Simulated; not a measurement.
# Ni2Cl2O6N6, PBE: a self-consistent calculation at fixed positions

Program: an electronic-structure code (development build), plane waves with its own PAW datasets. The cell is a known structure type with other elements put in, then strained and with its atoms displaced. It was generated, and needn't be a real material.

## Input

Lengths are in Å, energies in eV and positions fractional. Keys for the starting density, mixing and convergence are left out.

```yaml
crystal:
  lattice:
    - [7.110007, 0.007977, -0.046481]
    - [-3.548096, 6.156271, 0.010429]
    - [-0.039157, -0.012463, 5.962183]
  atoms:
    - { symbol: Ni, position: [0.658073, 0.330766, 0.286819] }
    - { symbol: Ni, position: [0.341656, 0.679802, 0.790545] }
    - { symbol: Cl, position: [0.657727, 0.323562, 0.653076] }
    - { symbol: Cl, position: [0.332862, 0.665558, 0.150216] }
    - { symbol: O, position: [0.876271, 0.731586, 0.054645] }
    - { symbol: O, position: [0.13896, 0.871059, 0.568558] }
    - { symbol: O, position: [0.271037, 0.140412, 0.065674] }
    - { symbol: O, position: [0.137687, 0.277991, 0.558386] }
    - { symbol: O, position: [0.855592, 0.129513, 0.060745] }
    - { symbol: O, position: [0.728441, 0.855654, 0.550971] }
    - { symbol: "N", position: [0.785679, 0.584262, 0.187289] }
    - { symbol: "N", position: [0.212618, 0.800756, 0.676196] }
    - { symbol: "N", position: [0.407479, 0.201745, 0.17348] }
    - { symbol: "N", position: [0.202297, 0.41865, 0.670348] }
    - { symbol: "N", position: [0.788036, 0.207746, 0.174507] }
    - { symbol: "N", position: [0.579807, 0.791318, 0.684598] }
kpoints:
  mp_grid: { grid: [3, 3, 3], shift: [0.0, 0.0, 0.5] }
magnetization:
  spin_polarized: false
scf:
  occupations: { method: fermi_dirac, width: 0.0403 }
  lower_state_search: "off"
hamiltonian:
  pseudopotentials: { kind: paw }
  xc: pbe
basis:
  ecutwfc: 420
```

## Result

- Free energy: -19529.2430 eV per cell, -1220.5777 eV per atom (its zero depends on the PAW datasets)
- Energy extrapolated to zero smearing: -19529.1687 eV per cell
- Valence electrons: 116
- k-points at the start of the run: 14
- Spin: not polarised

Electrons near each atom are the smooth valence density's integral over a sphere (radii in Å: Ni 1.38, Cl 1.28, O 0.95, N 1.02). The spheres may overlap, only waves up to 11 Å⁻¹ are summed, and the values aren't ionic charges.

| Atom | Electrons |
|---|---|
| Ni 1 | 19.58 |
| Ni 2 | 19.68 |
| Cl 3 | 6.28 |
| Cl 4 | 6.30 |
| O 5 | 5.88 |
| O 6 | 6.20 |
| O 7 | 6.31 |
| O 8 | 6.19 |
| O 9 | 6.08 |
| O 10 | 5.85 |
| N 11 | 5.55 |
| N 12 | 6.10 |
| N 13 | 6.29 |
| N 14 | 6.00 |
| N 15 | 5.87 |
| N 16 | 5.61 |

Long-wave Fourier components of the smooth valence density, as its integral over the cell times exp(-iG·r), in electrons:

| h k l | d, Å | Re | Im |
|---|---|---|---|
| 1 0 0 | 6.164 | -14.7 | -0.37 |
| 0 1 0 | 6.160 | -10.8 | 0.65 |
| 1 -1 0 | 6.152 | -12.6 | -0.73 |
| 0 0 1 | 5.962 | 0.32 | -0.18 |
| 1 0 -1 | 4.314 | -30.1 | -1.54 |
| 1 -1 -1 | 4.301 | 29.5 | 3.24 |
| 0 1 -1 | 4.293 | 31.9 | 1.12 |
| 0 1 1 | 4.275 | -30.9 | 3.35 |
| 1 -1 1 | 4.262 | -31.0 | 0.39 |
| 1 0 1 | 4.257 | 30.0 | -1.63 |
| 1 1 0 | 3.559 | 28.1 | -0.42 |
| 2 -1 0 | 3.555 | 28.7 | 0.74 |
| 1 -2 0 | 3.553 | 28.4 | 0.52 |
| 2 0 0 | 3.082 | -33.4 | -0.42 |

This state isn't known to be the ground state.
